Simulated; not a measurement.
# O6B2Tl6, a composed functional: a self-consistent calculation at fixed positions

Program: an electronic-structure code (development build), plane waves with its own PAW datasets. The cell is a slab in vacuum. It was generated, and needn't be a real material.

## Input

Lengths are in Å, energies in eV and positions fractional. Keys for the starting density, mixing and convergence are left out.

```yaml
crystal:
  lattice:
    - [3.874443, 0.0, 0.0]
    - [0.013706, -9.492788, 0.0]
    - [0.0, 0.0, 24.13229972]
  atoms:
    - { symbol: O, position: [0.246865, 0.127119, 0.35222503] }
    - { symbol: O, position: [0.749984, 0.112435, 0.6418288] }
    - { symbol: O, position: [0.251995, 0.236202, 0.44543294] }
    - { symbol: O, position: [0.749941, 0.378583, 0.64777497] }
    - { symbol: O, position: [0.26073, 0.384155, 0.35986674] }
    - { symbol: O, position: [0.7593, 0.262498, 0.55555232] }
    - { symbol: B, position: [0.251287, 0.249586, 0.38687295] }
    - { symbol: B, position: [0.744452, 0.244369, 0.61593691] }
    - { symbol: Tl, position: [0.25042, 0.960467, 0.59921609] }
    - { symbol: Tl, position: [0.766134, 0.070789, 0.47956799] }
    - { symbol: Tl, position: [0.257385, 0.863581, 0.37833792] }
    - { symbol: Tl, position: [0.744302, 0.544647, 0.39981214] }
    - { symbol: Tl, position: [0.252324, 0.425166, 0.51996553] }
    - { symbol: Tl, position: [0.756699, 0.6362, 0.62261107] }
kpoints:
  mp_grid: { grid: [5, 2, 1], shift: [0.5, 0.0, 0.0] }
magnetization:
  spin_polarized: false
scf:
  occupations: { method: fermi_dirac }
  lower_state_search: "off"
hamiltonian:
  pseudopotentials: { kind: paw }
  xc: { exchange: r2scan, correlation: pbesol }
efield:
  axis: 3
  dipole_correction: true
basis:
  ecutwfc: 500
```

## Result

- Free energy: -72570.1770 eV per cell, -5183.5841 eV per atom (its zero depends on the PAW datasets)
- Energy extrapolated to zero smearing: -72570.1566 eV per cell
- Valence electrons: 120
- k-points at the start of the run: 6
- Spin: not polarised

Electrons near each atom are the smooth valence density's integral over a sphere (radii in Å: O 0.95, B 1.15, Tl 1.40). The spheres may overlap, only waves up to 11 Å⁻¹ are summed, and the values aren't ionic charges.

| Atom | Electrons |
|---|---|
| O 1 | 5.70 |
| O 2 | 5.76 |
| O 3 | 5.78 |
| O 4 | 5.66 |
| O 5 | 5.72 |
| O 6 | 5.74 |
| B 7 | 4.67 |
| B 8 | 4.43 |
| Tl 9 | 11.11 |
| Tl 10 | 11.11 |
| Tl 11 | 11.11 |
| Tl 12 | 11.11 |
| Tl 13 | 11.11 |
| Tl 14 | 11.11 |

Long-wave Fourier components of the smooth valence density, as its integral over the cell times exp(-iG·r), in electrons:

| h k l | d, Å | Re | Im |
|---|---|---|---|
| 0 0 1 | 24.132 | -95.1 | 0.07 |
| 0 0 2 | 12.066 | 36.5 | 0.08 |
| 0 1 0 | 9.493 | 0.29 | -20.0 |
| 0 1 1 | 8.834 | -0.20 | 17.3 |
| 0 1 -1 | 8.834 | -0.42 | 17.7 |
| 0 0 3 | 8.044 | 19.3 | -0.36 |
| 0 1 2 | 7.461 | 0.14 | -13.5 |
| 0 1 -2 | 7.461 | 0.54 | -11.6 |
| 0 1 3 | 6.137 | -0.07 | 12.7 |
| 0 1 -3 | 6.137 | -0.59 | 7.56 |
| 0 0 4 | 6.033 | -42.3 | 0.50 |
| 0 1 4 | 5.092 | -0.05 | -14.1 |
| 0 1 -4 | 5.092 | 0.48 | -10.2 |
| 0 0 5 | 4.827 | 28.0 | -0.28 |

This state isn't known to be the ground state.
